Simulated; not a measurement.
# Sb8K4, PBE: a self-consistent calculation at fixed positions

Program: an electronic-structure code (development build), plane waves with its own PAW datasets. The cell is a known structure type with other elements put in, then strained and with its atoms displaced. It was generated, and needn't be a real material.

## Input

Lengths are in Å, energies in eV and positions fractional. Keys for the starting density, mixing and convergence are left out.

```yaml
crystal:
  lattice:
    - [6.529907, -0.110746, 0.027644]
    - [-3.360862, 5.638934, 0.023242]
    - [0.044663, 0.069144, 10.570066]
  atoms:
    - { symbol: Sb, position: [0.820395, 0.648662, 0.25486] }
    - { symbol: Sb, position: [0.15657, 0.850958, 0.740956] }
    - { symbol: Sb, position: [0.300811, 0.15617, 0.255056] }
    - { symbol: Sb, position: [0.16567, 0.360958, 0.765134] }
    - { symbol: Sb, position: [0.850484, 0.208721, 0.249098] }
    - { symbol: Sb, position: [0.723033, 0.865338, 0.764774] }
    - { symbol: K, position: [0.350926, 0.669799, 0.091969] }
    - { symbol: K, position: [0.675298, 0.343893, 0.625757] }
    - { symbol: K, position: [0.301704, 0.699401, 0.462273] }
    - { symbol: K, position: [0.638661, 0.308448, 0.961776] }
    - { symbol: Sb, position: [0.01784, 0.959921, 0.008356] }
    - { symbol: Sb, position: [0.001838, 0.980644, 0.50488] }
kpoints:
  mp_grid: { grid: [3, 3, 2], shift: [0.0, 0.0, 0.0] }
magnetization:
  spin_polarized: false
scf:
  occupations: { method: fermi_dirac }
  lower_state_search: "off"
hamiltonian:
  pseudopotentials: { kind: paw }
  xc: pbe
basis:
  ecutwfc: 420
```

## Result

- Free energy: -58028.9361 eV per cell, -4835.7447 eV per atom (its zero depends on the PAW datasets)
- Energy extrapolated to zero smearing: -58028.8334 eV per cell
- Valence electrons: 156
- k-points at the start of the run: 10
- Spin: not polarised

Electrons near each atom are the smooth valence density's integral over a sphere (radii in Å: Sb 1.40, K 1.40). The spheres may overlap, only waves up to 11 Å⁻¹ are summed, and the values aren't ionic charges.

| Atom | Electrons |
|---|---|
| Sb 1 | 13.02 |
| Sb 2 | 13.09 |
| Sb 3 | 13.02 |
| Sb 4 | 13.01 |
| Sb 5 | 13.01 |
| Sb 6 | 13.06 |
| K 7 | 7.85 |
| K 8 | 7.86 |
| K 9 | 7.85 |
| K 10 | 7.86 |
| Sb 11 | 13.05 |
| Sb 12 | 13.04 |

Long-wave Fourier components of the smooth valence density, as its integral over the cell times exp(-iG·r), in electrons:

| h k l | d, Å | Re | Im |
|---|---|---|---|
| 0 0 1 | 10.569 | 2.17 | 0.96 |
| 1 -1 0 | 5.720 | 22.0 | -9.31 |
| 0 1 0 | 5.581 | 22.7 | 2.45 |
| 1 0 0 | 5.552 | 30.6 | -1.63 |
| 0 0 2 | 5.285 | -33.2 | -4.58 |
| 1 -1 1 | 5.032 | -7.87 | 1.59 |
| 1 -1 -1 | 5.029 | 12.4 | -1.25 |
| 0 1 1 | 4.963 | -11.9 | 0.82 |
| 1 0 1 | 4.944 | 4.02 | 3.49 |
| 0 1 -1 | 4.908 | 9.71 | -6.11 |
| 1 0 -1 | 4.887 | -10.9 | 0.61 |
| 1 -1 2 | 3.883 | -1.92 | 0.14 |
| 1 -1 -2 | 3.880 | 4.65 | -6.16 |
| 0 1 2 | 3.863 | 8.43 | 10.2 |

This state isn't known to be the ground state.
